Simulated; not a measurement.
# Sr4V4O8, a composed functional: a self-consistent calculation at fixed positions

Program: an electronic-structure code (development build), plane waves with its own PAW datasets. The cell is a known structure type with other elements put in, at an estimated volume. It was generated, and needn't be a real material.

## Input

Lengths are in Å, energies in eV and positions fractional. Keys for the starting density, mixing and convergence are left out.

```yaml
crystal:
  lattice:
    - [7.256736, 0.0, 0.0]
    - [1.814184, -8.308097, 0.0]
    - [0.0, 0.0, -3.990695]
  atoms:
    - { symbol: Sr, position: [0.1657, 0.3372, 0.75] }
    - { symbol: Sr, position: [0.6657, 0.3372, 0.75] }
    - { symbol: Sr, position: [0.3343, 0.6628, 0.25] }
    - { symbol: Sr, position: [0.8343, 0.6628, 0.25] }
    - { symbol: V, position: [0.0305, 0.878, 0.75], spin: 2.0 }
    - { symbol: V, position: [0.5305, 0.878, 0.75], spin: 2.0 }
    - { symbol: V, position: [0.4695, 0.122, 0.25], spin: 2.0 }
    - { symbol: V, position: [0.9695, 0.122, 0.25], spin: 2.0 }
    - { symbol: O, position: [0.4725, 0.11, 0.75] }
    - { symbol: O, position: [0.9725, 0.11, 0.75] }
    - { symbol: O, position: [0.0275, 0.89, 0.25] }
    - { symbol: O, position: [0.5275, 0.89, 0.25] }
    - { symbol: O, position: [0.089, 0.644, 0.75] }
    - { symbol: O, position: [0.589, 0.644, 0.75] }
    - { symbol: O, position: [0.411, 0.356, 0.25] }
    - { symbol: O, position: [0.911, 0.356, 0.25] }
kpoints:
  mp_grid: { grid: [3, 2, 5], shift: [0.5, 0.5, 0.0] }
magnetization:
  spin_polarized: true
scf:
  occupations: { method: fermi_dirac }
hamiltonian:
  pseudopotentials: { kind: paw }
  xc:
    exchange: { pbe: { weight: 1.0, kappa: 1.266, mu: 0.1736 } }
    correlation: lyp
basis:
  ecutwfc: 420
```

## Result

- Free energy: -30219.0498 eV per cell, -1888.6906 eV per atom (its zero depends on the PAW datasets)
- Energy extrapolated to zero smearing: -30218.9150 eV per cell
- Valence electrons: 140
- k-points at the start of the run: 15 (the crystal's symmetry wasn't imposed)
- Spin: collinear
- Total spin moment of the cell: about 0.0 μB

Electrons near each atom are the smooth valence density's integral over a sphere (radii in Å: Sr 1.40, V 1.40, O 0.95). The spheres may overlap, only waves up to 11 Å⁻¹ are summed, and the values aren't ionic charges. The spin moments are the program's own, from other spheres that don't overlap.

| Atom | Electrons | Spin moment, μB |
|---|---|---|
| Sr 1 | 8.12 | 0.00 |
| Sr 2 | 8.12 | 0.00 |
| Sr 3 | 8.12 | 0.00 |
| Sr 4 | 8.12 | 0.00 |
| V 5 | 12.77 | -1.41 |
| V 6 | 12.77 | 1.41 |
| V 7 | 12.77 | 1.41 |
| V 8 | 12.77 | -1.41 |
| O 9 | 5.77 | -0.01 |
| O 10 | 5.77 | 0.01 |
| O 11 | 5.77 | 0.01 |
| O 12 | 5.77 | -0.01 |
| O 13 | 5.67 | -0.01 |
| O 14 | 5.67 | 0.01 |
| O 15 | 5.67 | 0.01 |
| O 16 | 5.67 | -0.01 |

Long-wave Fourier components of the smooth valence density, as its integral over the cell times exp(-iG·r), in electrons:

| h k l | d, Å | Re | Im |
|---|---|---|---|
| 0 1 0 | 8.308 | 20.1 | 0.00 |
| 0 2 0 | 4.154 | -11.4 | 0.00 |
| 0 1 1 | 3.597 | -9.96 | 0.00 |
| 0 1 -1 | 3.597 | 9.96 | 0.00 |
| 2 0 0 | 3.545 | 50.2 | 0.00 |
| 2 1 0 | 3.545 | 50.2 | 0.00 |
| 2 2 0 | 3.035 | 23.8 | 0.00 |
| 2 -1 0 | 3.035 | 23.8 | 0.00 |
| 0 2 1 | 2.878 | -13.7 | 0.00 |
| 0 2 -1 | 2.878 | 13.7 | 0.00 |
| 0 3 0 | 2.769 | 3.15 | 0.00 |
| 2 0 1 | 2.650 | 34.6 | 0.00 |
| 2 0 -1 | 2.650 | -34.6 | 0.00 |
| 2 1 1 | 2.650 | -34.6 | 0.00 |

This state isn't known to be the ground state.
